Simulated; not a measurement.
# Eu2In4Lu8, r2SCAN: a self-consistent calculation at fixed positions

Program: an electronic-structure code (development build), plane waves with its own PAW datasets. The cell is a known structure type with other elements put in, then strained and with its atoms displaced. It was generated, and needn't be a real material.

## Input

Lengths are in Å, energies in eV and positions fractional. Keys for the starting density, mixing and convergence are left out.

```yaml
crystal:
  lattice:
    - [3.268563, 5.504467, 0.044169]
    - [3.453225, -5.61781, -0.144241]
    - [0.163867, -0.189365, -11.223754]
  atoms:
    - { symbol: Eu, position: [0.004933, 7.4e-05, 0.739795] }
    - { symbol: Eu, position: [0.006653, 0.990322, 0.249887] }
    - { symbol: In, position: [0.73444, 0.258325, 0.497765] }
    - { symbol: In, position: [0.27724, 0.740302, 0.502851] }
    - { symbol: In, position: [0.264285, 0.73003, 0.996355] }
    - { symbol: In, position: [0.74322, 0.271067, 0.002266] }
    - { symbol: Lu, position: [0.298076, 0.161844, 0.995161] }
    - { symbol: Lu, position: [0.715013, 0.828591, 0.997125] }
    - { symbol: Lu, position: [0.163141, 0.293011, 0.514345] }
    - { symbol: Lu, position: [0.860817, 0.71907, 0.496983] }
    - { symbol: Lu, position: [0.493334, 0.990503, 0.674538] }
    - { symbol: Lu, position: [0.991589, 0.497666, 0.810014] }
    - { symbol: Lu, position: [0.515103, 0.021983, 0.327442] }
    - { symbol: Lu, position: [0.007657, 0.516071, 0.196574] }
kpoints:
  mp_grid: { grid: [3, 3, 2], shift: [0.0, 0.5, 0.5] }
magnetization:
  spin_polarized: false
scf:
  occupations: { method: gaussian, width: 0.0389 }
  lower_state_search: standard
hamiltonian:
  pseudopotentials: { kind: paw }
  xc: r2scan
basis:
  ecutwfc: 500
```

## Result

- Free energy: -157931.1371 eV per cell, -11280.7955 eV per atom (its zero depends on the PAW datasets)
- Energy extrapolated to zero smearing: -157931.1266 eV per cell
- Valence electrons: 286
- k-points at the start of the run: 9
- Spin: not polarised

Electrons near each atom are the smooth valence density's integral over a sphere (radii in Å: Eu 1.40, In 1.40, Lu 1.40). The spheres may overlap, only waves up to 11 Å⁻¹ are summed, and the values aren't ionic charges.

| Atom | Electrons |
|---|---|
| Eu 1 | 14.90 |
| Eu 2 | 14.87 |
| In 3 | 11.99 |
| In 4 | 12.00 |
| In 5 | 11.85 |
| In 6 | 11.85 |
| Lu 7 | 22.93 |
| Lu 8 | 22.88 |
| Lu 9 | 22.96 |
| Lu 10 | 22.95 |
| Lu 11 | 23.01 |
| Lu 12 | 22.88 |
| Lu 13 | 23.02 |
| Lu 14 | 22.85 |

Long-wave Fourier components of the smooth valence density, as its integral over the cell times exp(-iG·r), in electrons:

| h k l | d, Å | Re | Im |
|---|---|---|---|
| 0 0 1 | 11.215 | -6.43 | 2.81 |
| 0 1 0 | 5.834 | 36.2 | 2.09 |
| 1 0 0 | 5.667 | 38.0 | -1.09 |
| 0 0 2 | 5.608 | 45.0 | -1.00 |
| 1 -1 0 | 5.556 | -42.8 | -6.44 |
| 0 1 1 | 5.267 | -4.63 | 2.21 |
| 0 1 -1 | 5.088 | -6.94 | 1.07 |
| 1 0 1 | 5.073 | 2.73 | 1.68 |
| 1 -1 -1 | 5.046 | 10.2 | -3.73 |
| 1 0 -1 | 5.043 | -3.98 | 1.84 |
| 1 -1 1 | 4.915 | 2.03 | 0.00 |
| 0 1 2 | 4.131 | -8.36 | -0.96 |
| 1 -1 -2 | 4.014 | 40.7 | 4.97 |
| 1 0 2 | 4.001 | -28.5 | -3.02 |

This state isn't known to be the ground state.
